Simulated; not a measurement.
# Zn4In8S15Se, r2SCAN: a self-consistent calculation at fixed positions

Program: an electronic-structure code (development build), plane waves with its own PAW datasets. The cell is a crystal's, with a point defect. It was generated, and needn't be a real material.

## Input

Lengths are in Å, energies in eV and positions fractional. Keys for the starting density, mixing and convergence are left out.

```yaml
crystal:
  lattice:
    - [-5.514321, 10.622934, 5.428157]
    - [5.443116, 0.00241, 5.352131]
    - [5.626406, 5.45795, -0.180881]
  atoms:
    - { symbol: Zn, position: [0.992531, 0.002531, 0.00094] }
    - { symbol: Zn, position: [0.52456, 0.473014, 0.013008] }
    - { symbol: Zn, position: [0.134892, 0.339208, 0.231963] }
    - { symbol: Zn, position: [0.632658, 0.890637, 0.204192] }
    - { symbol: In, position: [0.323108, 0.922326, 0.663302] }
    - { symbol: In, position: [0.829509, 0.497963, 0.615907] }
    - { symbol: In, position: [0.069504, 0.686021, 0.614514] }
    - { symbol: In, position: [0.562545, 0.198122, 0.582077] }
    - { symbol: In, position: [0.303352, 0.969024, 0.094309] }
    - { symbol: In, position: [0.82727, 0.437062, 0.128694] }
    - { symbol: In, position: [0.309634, 0.418921, 0.658606] }
    - { symbol: In, position: [0.836981, 0.9423, 0.593625] }
    - { symbol: S, position: [0.207899, 0.556101, 0.371279] }
    - { symbol: S, position: [0.692913, 0.119371, 0.406033] }
    - { symbol: S, position: [0.196229, 0.107632, 0.846423] }
    - { symbol: S, position: [0.719836, 0.566728, 0.840816] }
    - { symbol: S, position: [0.20964, 0.622145, 0.836204] }
    - { symbol: S, position: [0.695862, 0.071529, 0.823166] }
    - { symbol: S, position: [0.434222, 0.831609, 0.839247] }
    - { symbol: S, position: [0.929556, 0.30135, 0.86355] }
    - { symbol: S, position: [0.422995, 0.832672, 0.342747] }
    - { symbol: S, position: [0.931269, 0.345218, 0.306331] }
    - { symbol: S, position: [0.433782, 0.284933, 0.83209] }
    - { symbol: Se, position: [0.920177, 0.820635, 0.897996] }
    - { symbol: S, position: [0.199053, 0.059656, 0.378507] }
    - { symbol: S, position: [0.717566, 0.51534, 0.402845] }
    - { symbol: S, position: [0.45599, 0.303109, 0.379968] }
    - { symbol: S, position: [0.933289, 0.813498, 0.43254] }
kpoints:
  mp_grid: { grid: [2, 3, 3], shift: [0.0, 0.0, 0.5] }
magnetization:
  spin_polarized: false
scf:
  occupations: { method: fermi_dirac }
  lower_state_search: "off"
hamiltonian:
  pseudopotentials: { kind: paw }
  xc: r2scan
basis:
  ecutwfc: 500
```

## Result

- Free energy: -77272.2998 eV per cell, -2759.7250 eV per atom (its zero depends on the PAW datasets)
- Energy extrapolated to zero smearing: -77272.2976 eV per cell
- Valence electrons: 258
- k-points at the start of the run: 10
- Spin: not polarised

Electrons near each atom are the smooth valence density's integral over a sphere (radii in Å: Zn 1.40, In 1.40, S 1.32, Se 1.40). The spheres may overlap, only waves up to 11 Å⁻¹ are summed, and the values aren't ionic charges.

| Atom | Electrons |
|---|---|
| Zn 1 | 11.28 |
| Zn 2 | 10.83 |
| Zn 3 | 11.12 |
| Zn 4 | 10.76 |
| In 5 | 11.71 |
| In 6 | 11.74 |
| In 7 | 11.24 |
| In 8 | 11.78 |
| In 9 | 11.36 |
| In 10 | 11.78 |
| In 11 | 11.55 |
| In 12 | 11.63 |
| S 13 | 5.21 |
| S 14 | 5.55 |
| S 15 | 5.46 |
| S 16 | 5.48 |
| S 17 | 5.43 |
| S 18 | 5.25 |
| S 19 | 5.51 |
| S 20 | 5.38 |
| S 21 | 5.23 |
| S 22 | 5.61 |
| S 23 | 5.47 |
| Se 24 | 15.24 |
| S 25 | 5.38 |
| S 26 | 5.38 |
| S 27 | 5.46 |
| S 28 | 5.72 |

Long-wave Fourier components of the smooth valence density, as its integral over the cell times exp(-iG·r), in electrons:

| h k l | d, Å | Re | Im |
|---|---|---|---|
| 1 0 0 | 12.555 | 12.4 | 5.79 |
| 1 0 1 | 6.632 | 9.51 | 3.47 |
| 0 1 1 | 6.623 | -6.74 | 8.10 |
| 0 1 0 | 6.545 | 6.95 | 1.87 |
| 0 0 1 | 6.505 | -2.56 | 20.1 |
| 2 0 0 | 6.277 | -9.51 | 27.9 |
| 1 1 1 | 6.226 | -20.9 | -14.7 |
| 1 -1 0 | 6.225 | -1.79 | -27.0 |
| 1 -1 -1 | 5.548 | 3.13 | -3.32 |
| 1 1 0 | 5.457 | -5.12 | 10.1 |
| 2 0 1 | 5.381 | -9.92 | 4.51 |
| 1 0 -1 | 5.184 | 3.13 | -3.05 |
| 2 -1 0 | 4.942 | 19.9 | 2.96 |
| 2 1 1 | 4.910 | -8.54 | 7.15 |

This state isn't known to be the ground state.
